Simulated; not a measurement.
# Tl3Pt3, r2SCAN: a self-consistent calculation at fixed positions

Program: an electronic-structure code (development build), plane waves with its own PAW datasets. The cell matches entry 1523143 of the Crystallography Open Database, at 0.967 times its volume per atom.

## Input

Lengths are in Å, energies in eV and positions fractional. Keys for the starting density, mixing and convergence are left out.

```yaml
crystal:
  lattice:
    - [5.54191159, 0.0, 0.0]
    - [-2.77095579, 4.79943386, 0.0]
    - [0.0, 0.0, 4.58678463]
  atoms:
    - { symbol: Tl, position: [0.5, 0.0, 0.0] }
    - { symbol: Tl, position: [0.5, 0.5, 0.0] }
    - { symbol: Tl, position: [0.0, 0.5, 0.0] }
    - { symbol: Pt, position: [0.0, 0.0, 0.0] }
    - { symbol: Pt, position: [0.3333, 0.6667, 0.5] }
    - { symbol: Pt, position: [0.6666, 0.3333, 0.5] }
kpoints:
  mp_grid: { grid: [4, 4, 4], shift: [0.0, 0.0, 0.0] }
magnetization:
  spin_polarized: false
scf:
  occupations: { method: fermi_dirac, width: 0.1001 }
  lower_state_search: "off"
hamiltonian:
  pseudopotentials: { kind: paw }
  xc: r2scan
basis:
  ecutwfc: 500
```

## Result

- Free energy: -71981.6707 eV per cell, -11996.9451 eV per atom (its zero depends on the PAW datasets)
- Energy extrapolated to zero smearing: -71981.6191 eV per cell
- Valence electrons: 93
- k-points at the start of the run: 21
- Spin: not polarised

Electrons near each atom are the smooth valence density's integral over a sphere (radii in Å: Tl 1.40, Pt 1.40). The spheres may overlap, only waves up to 11 Å⁻¹ are summed, and the values aren't ionic charges.

| Atom | Electrons |
|---|---|
| Tl 1 | 11.66 |
| Tl 2 | 11.66 |
| Tl 3 | 11.66 |
| Pt 4 | 17.02 |
| Pt 5 | 16.98 |
| Pt 6 | 16.98 |

Long-wave Fourier components of the smooth valence density, as its integral over the cell times exp(-iG·r), in electrons:

| h k l | d, Å | Re | Im |
|---|---|---|---|
| 1 0 0 | 4.799 | -9.75 | 0.00 |
| 1 -1 0 | 4.799 | -9.75 | 0.00 |
| 0 1 0 | 4.799 | -9.74 | 0.00 |
| 0 0 1 | 4.587 | 14.3 | 0.00 |
| 1 0 1 | 3.316 | 16.1 | 0.00 |
| 1 0 -1 | 3.316 | 16.1 | 0.00 |
| 1 -1 1 | 3.316 | 16.1 | 0.00 |
| 1 -1 -1 | 3.316 | 16.1 | 0.00 |
| 0 1 1 | 3.316 | 16.1 | 0.00 |
| 0 1 -1 | 3.316 | 16.1 | 0.00 |
| 2 -1 0 | 2.771 | 24.0 | 0.01 |
| 1 1 0 | 2.771 | 24.0 | 0.01 |
| 1 -2 0 | 2.771 | 24.0 | 0.01 |
| 2 0 0 | 2.400 | 15.6 | -0.01 |

This state isn't known to be the ground state.
